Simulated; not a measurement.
# SeCH2, revPBE: a self-consistent calculation at fixed positions

Program: an electronic-structure code (development build), plane waves with its own PAW datasets. The system is an isolated atom, molecule or cluster in a periodic box.

## Input

Lengths are in Å, energies in eV and positions fractional. Keys for the starting density, mixing and convergence are left out.

```yaml
crystal:
  lattice:
    - [12.69273, 0.0, 0.0]
    - [0.0, 12.936775, 0.0]
    - [0.0, 0.0, 12.745566]
  atoms:
    - { symbol: Se, position: [0.564249603, 0.57246979, 0.453447716] }
    - { symbol: C, position: [0.48184162, 0.480666512, 0.49510363] }
    - { symbol: H, position: [0.435750397, 0.42753021, 0.433944013] }
    - { symbol: H, position: [0.477536989, 0.454873155, 0.566055987] }
kpoints:
  mp_grid: { grid: [1, 1, 1], shift: [0.0, 0.0, 0.0] }
magnetization:
  spin_polarized: false
scf:
  occupations: { method: fermi_dirac }
  lower_state_search: "off"
hamiltonian:
  pseudopotentials: { kind: paw }
  xc: revpbe
basis:
  ecutwfc: 420
```

## Result

- Free energy: -5755.4163 eV per cell, -1438.8541 eV per atom (its zero depends on the PAW datasets)
- Energy extrapolated to zero smearing: -5755.4160 eV per cell
- Valence electrons: 22
- k-points at the start of the run: 1
- Spin: not polarised

Electrons near each atom are the smooth valence density's integral over a sphere (radii in Å: Se 1.40, C 1.06, H 0.66). The spheres may overlap, only waves up to 11 Å⁻¹ are summed, and the values aren't ionic charges.

| Atom | Electrons |
|---|---|
| Se 1 | 15.40 |
| C 2 | 4.41 |
| H 3 | 0.76 |
| H 4 | 1.05 |

Long-wave Fourier components of the smooth valence density, as its integral over the cell times exp(-iG·r), in electrons:

| h k l | d, Å | Re | Im |
|---|---|---|---|
| 0 1 0 | 12.937 | -19.7 | 5.78 |
| 0 0 1 | 12.746 | -20.6 | -4.64 |
| 1 0 0 | 12.693 | -20.0 | 5.23 |
| 0 1 1 | 9.079 | 20.2 | -1.32 |
| 0 1 -1 | 9.079 | 16.6 | -9.45 |
| 1 1 0 | 9.060 | 15.1 | -9.67 |
| 1 -1 0 | 9.060 | 20.8 | 0.60 |
| 1 0 1 | 8.994 | 20.3 | -0.71 |
| 1 0 -1 | 8.994 | 17.1 | -9.03 |
| 1 1 1 | 7.385 | -17.2 | 6.13 |
| 1 1 -1 | 7.385 | -11.1 | 11.9 |
| 1 -1 1 | 7.385 | -19.2 | -4.97 |
| 1 -1 -1 | 7.385 | -19.8 | 3.85 |
| 0 2 0 | 6.468 | 13.7 | -9.57 |

This state isn't known to be the ground state.
